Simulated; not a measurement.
# AsFe, PBE: a self-consistent calculation at fixed positions

Program: an electronic-structure code (development build), plane waves with its own PAW datasets. The cell is a known structure type with other elements put in, at an estimated volume. It was generated, and needn't be a real material.

## Input

Lengths are in Å, energies in eV and positions fractional. Keys for the starting density, mixing and convergence are left out.

```yaml
crystal:
  lattice:
    - [0.0, 2.55715, 2.55715]
    - [2.55715, 0.0, 2.55715]
    - [2.55715, 2.55715, 0.0]
  atoms:
    - { symbol: As, position: [0.5, 0.5, 0.5] }
    - { symbol: Fe, position: [0.0, 0.0, 0.0] }
kpoints:
  mp_grid: { grid: [6, 6, 6], shift: [0.0, 0.0, 0.0] }
magnetization:
  spin_polarized: false
scf:
  occupations: { method: fermi_dirac }
  lower_state_search: "off"
hamiltonian:
  pseudopotentials: { kind: paw }
  xc: pbe
basis:
  ecutwfc: 420
```

## Result

- Free energy: -9335.6883 eV per cell, -4667.8442 eV per atom (its zero depends on the PAW datasets)
- Energy extrapolated to zero smearing: -9335.6131 eV per cell
- Valence electrons: 31
- k-points at the start of the run: 16
- Spin: not polarised

Electrons near each atom are the smooth valence density's integral over a sphere (radii in Å: As 1.40, Fe 1.40). The spheres may overlap, only waves up to 11 Å⁻¹ are summed, and the values aren't ionic charges.

| Atom | Electrons |
|---|---|
| As 1 | 14.09 |
| Fe 2 | 15.56 |

Long-wave Fourier components of the smooth valence density, as its integral over the cell times exp(-iG·r), in electrons:

| h k l | d, Å | Re | Im |
|---|---|---|---|
| 0 1 0 | 2.953 | 1.42 | 0.00 |
| 1 0 0 | 2.953 | 1.42 | 0.00 |
| 1 1 1 | 2.953 | 1.42 | 0.00 |
| 0 0 1 | 2.953 | 1.42 | 0.00 |
| 0 1 1 | 2.557 | 19.2 | 0.00 |
| 1 0 1 | 2.557 | 19.2 | 0.00 |
| 1 1 0 | 2.557 | 19.2 | 0.00 |
| 1 -1 0 | 1.808 | 14.0 | 0.00 |
| 1 2 1 | 1.808 | 14.0 | 0.00 |
| 2 1 1 | 1.808 | 14.0 | 0.00 |
| 0 1 -1 | 1.808 | 14.0 | 0.00 |
| 1 0 -1 | 1.808 | 14.0 | 0.00 |
| 1 1 2 | 1.808 | 14.0 | 0.00 |
| 0 2 1 | 1.542 | 0.93 | 0.00 |

This state isn't known to be the ground state.
